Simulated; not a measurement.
# CrRb2I6, PBE: a self-consistent calculation at fixed positions

Program: an electronic-structure code (development build), plane waves with its own PAW datasets. The cell is a known structure type with other elements put in, then strained and with its atoms displaced. It was generated, and needn't be a real material.

## Input

Lengths are in Å, energies in eV and positions fractional. Keys for the starting density, mixing and convergence are left out.

```yaml
crystal:
  lattice:
    - [-0.094595, 5.605369, 5.527876]
    - [5.64519, -0.140366, 5.573647]
    - [5.642163, 5.648114, -0.137339]
  atoms:
    - { symbol: Cr, position: [0.002814, 0.99076, 0.990988] }
    - { symbol: Rb, position: [0.264231, 0.248703, 0.247498] }
    - { symbol: Rb, position: [0.758451, 0.736501, 0.751223] }
    - { symbol: I, position: [0.742755, 0.241493, 0.246601] }
    - { symbol: I, position: [0.243201, 0.76896, 0.228946] }
    - { symbol: I, position: [0.247723, 0.755253, 0.759573] }
    - { symbol: I, position: [0.746089, 0.242689, 0.76587] }
    - { symbol: I, position: [0.258831, 0.241923, 0.732607] }
    - { symbol: I, position: [0.751368, 0.760124, 0.23258] }
kpoints:
  mp_grid: { grid: [3, 3, 3], shift: [0.0, 0.5, 0.0] }
magnetization:
  spin_polarized: false
scf:
  occupations: { method: fermi_dirac }
  lower_state_search: "off"
hamiltonian:
  pseudopotentials: { kind: paw }
  xc: pbe
basis:
  ecutwfc: 420
```

## Result

- Free energy: -54996.0024 eV per cell, -6110.6669 eV per atom (its zero depends on the PAW datasets)
- Energy extrapolated to zero smearing: -54995.8068 eV per cell
- Valence electrons: 134
- k-points at the start of the run: 14
- Spin: not polarised

Electrons near each atom are the smooth valence density's integral over a sphere (radii in Å: Cr 1.40, Rb 1.40, I 1.40). The spheres may overlap, only waves up to 11 Å⁻¹ are summed, and the values aren't ionic charges.

| Atom | Electrons |
|---|---|
| Cr 1 | 13.00 |
| Rb 2 | 7.43 |
| Rb 3 | 7.44 |
| I 4 | 15.07 |
| I 5 | 15.08 |
| I 6 | 15.09 |
| I 7 | 15.08 |
| I 8 | 15.07 |
| I 9 | 15.08 |

Long-wave Fourier components of the smooth valence density, as its integral over the cell times exp(-iG·r), in electrons:

| h k l | d, Å | Re | Im |
|---|---|---|---|
| 0 1 0 | 6.617 | 17.6 | 0.55 |
| 0 0 1 | 6.614 | 17.5 | 0.73 |
| 1 0 0 | 6.546 | 11.4 | -0.17 |
| 1 1 1 | 6.402 | 18.4 | 1.29 |
| 1 0 1 | 5.694 | 27.5 | 2.52 |
| 0 1 1 | 5.690 | 27.1 | 3.35 |
| 1 1 0 | 5.617 | 27.1 | 3.01 |
| 0 1 -1 | 4.065 | -2.36 | 5.45 |
| 1 -1 0 | 4.061 | -3.10 | -5.05 |
| 1 0 -1 | 4.031 | -3.01 | 1.07 |
| 1 1 2 | 3.990 | -3.04 | 5.15 |
| 1 2 1 | 3.964 | -2.85 | -0.96 |
| 2 1 1 | 3.935 | -3.29 | -1.04 |
| 1 -1 1 | 3.472 | 7.26 | -0.50 |

This state isn't known to be the ground state.
